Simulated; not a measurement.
# Mo2Ni2Br8, a composed functional: a self-consistent calculation at fixed positions

Program: an electronic-structure code (development build), plane waves with its own PAW datasets. The cell is a known structure type with other elements put in, at an estimated volume. It was generated, and needn't be a real material.

## Input

Lengths are in Å, energies in eV and positions fractional. Keys for the starting density, mixing and convergence are left out.

```yaml
crystal:
  lattice:
    - [6.477702, 0.0, 0.0]
    - [0.0, 7.904526, 0.0]
    - [-0.062139, 0.0, 6.833435]
  atoms:
    - { symbol: Mo, position: [0.0, 0.185, 0.25] }
    - { symbol: Mo, position: [0.0, 0.815, 0.75] }
    - { symbol: Ni, position: [0.5, 0.67338, 0.25] }
    - { symbol: Ni, position: [0.5, 0.32662, 0.75] }
    - { symbol: Br, position: [0.2179, 0.8928, 0.0646] }
    - { symbol: Br, position: [0.7821, 0.8928, 0.4354] }
    - { symbol: Br, position: [0.7821, 0.1072, 0.9354] }
    - { symbol: Br, position: [0.2179, 0.1072, 0.5646] }
    - { symbol: Br, position: [0.2551, 0.3772, 0.1021] }
    - { symbol: Br, position: [0.7449, 0.3772, 0.3979] }
    - { symbol: Br, position: [0.7449, 0.6228, 0.8979] }
    - { symbol: Br, position: [0.2551, 0.6228, 0.6021] }
kpoints:
  mp_grid: { grid: [3, 3, 3], shift: [0.0, 0.0, 0.0] }
magnetization:
  spin_polarized: false
scf:
  occupations: { method: fermi_dirac, width: 0.0183 }
  lower_state_search: "off"
hamiltonian:
  pseudopotentials: { kind: paw }
  xc: { exchange: { rpw86: 0.11, rpbe: 0.89 }, correlation: pbe }
basis:
  ecutwfc: 420
```

## Result

- Free energy: -43968.2239 eV per cell, -3664.0187 eV per atom (its zero depends on the PAW datasets)
- Energy extrapolated to zero smearing: -43968.2126 eV per cell
- Valence electrons: 120
- k-points at the start of the run: 10
- Spin: not polarised

Electrons near each atom are the smooth valence density's integral over a sphere (radii in Å: Mo 1.40, Ni 1.38, Br 1.40). The spheres may overlap, only waves up to 11 Å⁻¹ are summed, and the values aren't ionic charges.

| Atom | Electrons |
|---|---|
| Mo 1 | 12.39 |
| Mo 2 | 12.39 |
| Ni 3 | 16.89 |
| Ni 4 | 16.89 |
| Br 5 | 6.04 |
| Br 6 | 6.04 |
| Br 7 | 6.04 |
| Br 8 | 6.04 |
| Br 9 | 6.08 |
| Br 10 | 6.08 |
| Br 11 | 6.08 |
| Br 12 | 6.08 |

Long-wave Fourier components of the smooth valence density, as its integral over the cell times exp(-iG·r), in electrons:

| h k l | d, Å | Re | Im |
|---|---|---|---|
| 0 1 0 | 7.904 | -4.27 | 0.00 |
| 1 0 0 | 6.477 | -5.54 | 0.00 |
| 0 1 1 | 5.170 | 4.71 | 0.00 |
| 0 1 -1 | 5.170 | -4.71 | 0.00 |
| 1 1 0 | 5.010 | 27.0 | 0.00 |
| 1 -1 0 | 5.010 | 27.0 | 0.00 |
| 1 1 -1 | 4.054 | 43.7 | 0.00 |
| 1 -1 -1 | 4.054 | -43.7 | 0.00 |
| 1 1 1 | 4.027 | -43.5 | 0.00 |
| 1 -1 1 | 4.027 | 43.5 | 0.00 |
| 0 2 0 | 3.952 | -26.4 | 0.00 |
| 0 2 1 | 3.421 | -22.3 | 0.00 |
| 0 2 -1 | 3.421 | 22.3 | 0.00 |
| 0 0 2 | 3.417 | -32.3 | 0.00 |

This state isn't known to be the ground state.
